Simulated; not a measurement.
# GaTa4Se8, a composed functional: a self-consistent calculation at fixed positions

Program: an electronic-structure code (development build), plane waves with its own PAW datasets. The cell is disordered. It was generated, and needn't be a real material.

## Input

Lengths are in Å, energies in eV and positions fractional. Keys for the starting density, mixing and convergence are left out.

```yaml
crystal:
  lattice:
    - [5.849621, 0.046241, 2.230987]
    - [0.579887, 7.13352, 0.830659]
    - [0.419552, -0.135814, 7.188497]
  atoms:
    - { symbol: Ga, position: [0.142713, 0.198307, 0.016645] }
    - { symbol: Ta, position: [0.718546, 0.906735, 0.992749] }
    - { symbol: Ta, position: [0.447227, 0.598651, 0.876061] }
    - { symbol: Ta, position: [0.413863, 0.795006, 0.464943] }
    - { symbol: Ta, position: [0.898574, 0.542093, 0.21481] }
    - { symbol: Se, position: [0.49199, 0.0566, 0.711696] }
    - { symbol: Se, position: [0.784147, 0.318582, 0.602717] }
    - { symbol: Se, position: [0.163786, 0.861536, 0.182616] }
    - { symbol: Se, position: [0.266536, 0.169005, 0.325988] }
    - { symbol: Se, position: [0.28416, 0.407778, 0.569181] }
    - { symbol: Se, position: [0.750764, 0.310212, 0.979696] }
    - { symbol: Se, position: [0.935279, 0.95342, 0.553284] }
    - { symbol: Se, position: [0.734992, 0.12502, 0.318426] }
kpoints:
  mp_grid: { grid: [3, 3, 3], shift: [0.5, 0.5, 0.0] }
magnetization:
  spin_polarized: false
scf:
  occupations: { method: gaussian, width: 0.1392 }
  lower_state_search: "off"
hamiltonian:
  pseudopotentials: { kind: paw }
  xc: { exchange: pbe, correlation: lda }
basis:
  ecutwfc: 420
```

## Result

- Free energy: -87932.4489 eV per cell, -6764.0345 eV per atom (its zero depends on the PAW datasets)
- Energy extrapolated to zero smearing: -87932.3927 eV per cell
- Valence electrons: 193
- k-points at the start of the run: 14
- Spin: not polarised

Electrons near each atom are the smooth valence density's integral over a sphere (radii in Å: Ga 1.40, Ta 1.40, Se 1.40). The spheres may overlap, only waves up to 11 Å⁻¹ are summed, and the values aren't ionic charges.

| Atom | Electrons |
|---|---|
| Ga 1 | 12.09 |
| Ta 2 | 10.80 |
| Ta 3 | 10.74 |
| Ta 4 | 10.81 |
| Ta 5 | 10.76 |
| Se 6 | 15.14 |
| Se 7 | 15.09 |
| Se 8 | 15.12 |
| Se 9 | 15.08 |
| Se 10 | 14.91 |
| Se 11 | 15.10 |
| Se 12 | 15.19 |
| Se 13 | 15.20 |

Long-wave Fourier components of the smooth valence density, as its integral over the cell times exp(-iG·r), in electrons:

| h k l | d, Å | Re | Im |
|---|---|---|---|
| 0 1 0 | 7.139 | 27.3 | -32.8 |
| 0 0 1 | 6.559 | -12.2 | -9.86 |
| 1 0 0 | 5.687 | -1.92 | 5.55 |
| 1 0 1 | 5.540 | -5.88 | -15.3 |
| 0 1 1 | 4.970 | -2.71 | -6.17 |
| 0 1 -1 | 4.701 | -12.3 | 17.4 |
| 1 1 1 | 4.695 | -9.97 | -15.1 |
| 1 1 0 | 4.658 | 15.2 | -2.75 |
| 1 -1 0 | 4.264 | -11.5 | 4.78 |
| 1 -1 1 | 4.115 | -17.7 | -6.12 |
| 1 0 -1 | 3.633 | 13.1 | 30.0 |
| 0 2 0 | 3.569 | -3.39 | 10.8 |
| 1 0 2 | 3.519 | 7.36 | -12.9 |
| 1 1 2 | 3.312 | 24.7 | -8.92 |

This state isn't known to be the ground state.
